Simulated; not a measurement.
# V2Cl6, PBE: a self-consistent calculation at fixed positions

Program: an electronic-structure code (development build), plane waves with its own PAW datasets. The cell is strained, with displaced atoms. It was generated, and needn't be a real material.

## Input

Lengths are in Å, energies in eV and positions fractional. Keys for the starting density, mixing and convergence are left out.

```yaml
crystal:
  lattice:
    - [2.946973, 5.087645, -0.003978]
    - [-2.958728, 5.094432, 0.072728]
    - [-3.028556, 1.738564, 6.22189]
  atoms:
    - { symbol: V, position: [0.332051, 0.323613, 0.004127] }
    - { symbol: V, position: [0.680004, 0.656958, 0.99507] }
    - { symbol: Cl, position: [0.084415, 0.171276, 0.227088] }
    - { symbol: Cl, position: [0.735023, 0.859474, 0.228176] }
    - { symbol: Cl, position: [0.418182, 0.500994, 0.238906] }
    - { symbol: Cl, position: [0.910556, 0.824146, 0.765208] }
    - { symbol: Cl, position: [0.242671, 0.159609, 0.762857] }
    - { symbol: Cl, position: [0.593533, 0.481767, 0.768582] }
kpoints:
  mp_grid: { grid: [4, 4, 3], shift: [0.5, 0.0, 0.0] }
magnetization:
  spin_polarized: false
scf:
  occupations: { method: fermi_dirac }
  lower_state_search: "off"
hamiltonian:
  pseudopotentials: { kind: paw }
  xc: pbe
basis:
  ecutwfc: 420
```

## Result

- Free energy: -12310.3400 eV per cell, -1538.7925 eV per atom (its zero depends on the PAW datasets)
- Energy extrapolated to zero smearing: -12310.1544 eV per cell
- Valence electrons: 68
- k-points at the start of the run: 24
- Spin: not polarised

Electrons near each atom are the smooth valence density's integral over a sphere (radii in Å: V 1.40, Cl 1.28). The spheres may overlap, only waves up to 11 Å⁻¹ are summed, and the values aren't ionic charges.

| Atom | Electrons |
|---|---|
| V 1 | 12.04 |
| V 2 | 11.99 |
| Cl 3 | 6.23 |
| Cl 4 | 6.21 |
| Cl 5 | 6.18 |
| Cl 6 | 6.22 |
| Cl 7 | 6.18 |
| Cl 8 | 6.20 |

Long-wave Fourier components of the smooth valence density, as the integral over the cell of the density times exp(-iG·r), in electrons:

| h k l | d, Å | Re | Im |
|---|---|---|---|
| 0 0 1 | 6.170 | 26.4 | 0.11 |
| 0 1 1 | 4.964 | -11.0 | -1.35 |
| 1 0 0 | 4.901 | -9.94 | 0.82 |
| 1 1 0 | 4.892 | -11.4 | -0.20 |
| 1 0 -1 | 4.498 | -8.16 | -0.20 |
| 1 1 1 | 4.485 | -10.1 | -0.70 |
| 0 1 0 | 4.423 | -9.59 | -1.48 |
| 0 1 2 | 3.480 | -10.3 | -0.94 |
| 1 0 1 | 3.403 | -8.75 | 1.28 |
| 1 1 -1 | 3.402 | -10.5 | -0.18 |
| 0 0 2 | 3.085 | -4.35 | -0.33 |
| 1 0 -2 | 3.018 | -6.34 | 0.49 |
| 1 1 2 | 3.013 | -8.20 | 0.27 |
| 0 1 -1 | 2.959 | -7.31 | -0.17 |

This state isn't known to be the ground state.
